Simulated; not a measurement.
# Al4Hg2Se8, PBE: a self-consistent calculation at fixed positions

Program: an electronic-structure code (development build), plane waves with its own PAW datasets. The cell is a slab in vacuum. It was generated, and needn't be a real material.

## Input

Lengths are in Å, energies in eV and positions fractional. Keys for the starting density, mixing and convergence are left out.

```yaml
crystal:
  lattice:
    - [6.619041, 0.0, 0.0]
    - [-1.809344, -6.384099, 0.0]
    - [0.0, 0.0, 20.183377]
  atoms:
    - { symbol: Al, position: [0.880399, 0.666596, 0.051642] }
    - { symbol: Al, position: [0.392429, 0.114452, 0.238941] }
    - { symbol: Hg, position: [0.329555, 0.633226, 0.169022] }
    - { symbol: Hg, position: [0.844073, 0.127917, 0.331088] }
    - { symbol: Se, position: [0.524393, 0.04254, 0.152316] }
    - { symbol: Se, position: [0.006961, 0.537952, 0.349774] }
    - { symbol: Se, position: [0.500048, 0.447474, 0.054086] }
    - { symbol: Se, position: [0.955673, 0.969311, 0.245276] }
    - { symbol: Se, position: [0.00028, 0.503738, 0.148867] }
    - { symbol: Se, position: [0.456821, 0.002534, 0.348849] }
    - { symbol: Se, position: [0.034137, 0.97452, 0.055737] }
    - { symbol: Se, position: [0.50134, 0.509262, 0.253783] }
    - { symbol: Al, position: [0.886655, 0.122029, 0.14656] }
    - { symbol: Al, position: [0.372805, 0.623724, 0.352069] }
kpoints:
  mp_grid: { grid: [3, 3, 1], shift: [0.5, 0.0, 0.0] }
magnetization:
  spin_polarized: false
scf:
  occupations: { method: fermi_dirac }
  lower_state_search: "off"
hamiltonian:
  pseudopotentials: { kind: paw }
  xc: pbe
basis:
  ecutwfc: 420
```

## Result

- Free energy: -73530.1531 eV per cell, -5252.1538 eV per atom (its zero depends on the PAW datasets)
- Energy extrapolated to zero smearing: -73530.1215 eV per cell
- Valence electrons: 180
- k-points at the start of the run: 5
- Spin: not polarised

Electrons near each atom are the smooth valence density's integral over a sphere (radii in Å: Al 1.40, Hg 1.40, Se 1.40). The spheres may overlap, only waves up to 11 Å⁻¹ are summed, and the values aren't ionic charges.

| Atom | Electrons |
|---|---|
| Al 1 | 2.42 |
| Al 2 | 2.43 |
| Hg 3 | 19.01 |
| Hg 4 | 18.80 |
| Se 5 | 15.34 |
| Se 6 | 14.98 |
| Se 7 | 14.84 |
| Se 8 | 15.32 |
| Se 9 | 15.52 |
| Se 10 | 15.17 |
| Se 11 | 15.28 |
| Se 12 | 15.28 |
| Al 13 | 2.33 |
| Al 14 | 2.12 |

Long-wave Fourier components of the smooth valence density, as its integral over the cell times exp(-iG·r), in electrons:

| h k l | d, Å | Re | Im |
|---|---|---|---|
| 0 0 1 | 20.183 | 32.9 | -137 |
| 0 0 2 | 10.092 | -48.3 | -21.7 |
| 0 0 3 | 6.728 | 15.6 | -13.1 |
| 0 1 0 | 6.384 | 1.07 | 1.69 |
| 1 0 0 | 6.368 | 1.18 | -2.18 |
| 0 1 1 | 6.087 | -7.94 | 4.70 |
| 0 1 -1 | 6.087 | -12.5 | 7.91 |
| 1 0 1 | 6.073 | -6.44 | -10.9 |
| 1 0 -1 | 6.073 | -5.57 | -10.6 |
| 0 1 2 | 5.395 | 10.1 | 13.4 |
| 0 1 -2 | 5.395 | -14.5 | -19.8 |
| 1 0 2 | 5.386 | -15.3 | 7.78 |
| 1 0 -2 | 5.386 | 19.4 | -14.0 |
| 1 -1 0 | 5.287 | -9.76 | 16.1 |

This state isn't known to be the ground state.
